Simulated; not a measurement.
# SiC2N, r2SCAN: a self-consistent calculation at fixed positions

Program: an electronic-structure code (development build), plane waves with its own PAW datasets. The cell is a known structure type with other elements put in, at an estimated volume. It was generated, and needn't be a real material.

## Input

Lengths are in Å, energies in eV and positions fractional. Keys for the starting density, mixing and convergence are left out.

```yaml
crystal:
  lattice:
    - [2.808591, 0.0, 0.0]
    - [0.0, 2.780149, 0.0]
    - [0.0, 0.0, 3.985243]
  atoms:
    - { symbol: Si, position: [0.5, 0.0, 0.124] }
    - { symbol: C, position: [0.0, 0.0, 0.866] }
    - { symbol: C, position: [0.0, 0.5, 0.631] }
    - { symbol: "N", position: [0.5, 0.5, 0.38] }
kpoints:
  mp_grid: { grid: [6, 6, 5], shift: [0.0, 0.5, 0.0] }
magnetization:
  spin_polarized: false
scf:
  occupations: { method: cold, width: 0.1051 }
  lower_state_search: "off"
hamiltonian:
  pseudopotentials: { kind: paw }
  xc: r2scan
basis:
  ecutwfc: 500
```

## Result

- Free energy: -1523.6803 eV per cell, -380.9201 eV per atom (its zero depends on the PAW datasets)
- Energy extrapolated to zero smearing: -1523.6798 eV per cell
- Valence electrons: 17
- k-points at the start of the run: 36
- Spin: not polarised

Electrons near each atom are the smooth valence density's integral over a sphere (radii in Å: Si 1.40, C 1.06, N 1.02). The spheres may overlap, only waves up to 11 Å⁻¹ are summed, and the values aren't ionic charges.

| Atom | Electrons |
|---|---|
| Si 1 | 5.86 |
| C 2 | 4.43 |
| C 3 | 3.89 |
| N 4 | 5.29 |

Long-wave Fourier components of the smooth valence density, as its integral over the cell times exp(-iG·r), in electrons:

| h k l | d, Å | Re | Im |
|---|---|---|---|
| 0 0 1 | 3.985 | -1.39 | 0.26 |
| 1 0 0 | 2.809 | 0.20 | 0.00 |
| 0 1 0 | 2.780 | -2.08 | 0.00 |
| 1 0 1 | 2.296 | 1.77 | 4.40 |
| 1 0 -1 | 2.296 | 1.77 | -4.40 |
| 0 1 1 | 2.280 | 4.38 | 1.75 |
| 0 1 -1 | 2.280 | 4.38 | -1.75 |
| 0 0 2 | 1.993 | 0.02 | 2.17 |
| 1 1 0 | 1.976 | 2.13 | 0.00 |
| 1 -1 0 | 1.976 | 2.13 | 0.00 |
| 1 1 1 | 1.770 | 0.06 | -1.17 |
| 1 1 -1 | 1.770 | 0.06 | 1.17 |
| 1 -1 1 | 1.770 | 0.06 | -1.17 |
| 1 -1 -1 | 1.770 | 0.06 | 1.17 |

This state isn't known to be the ground state.
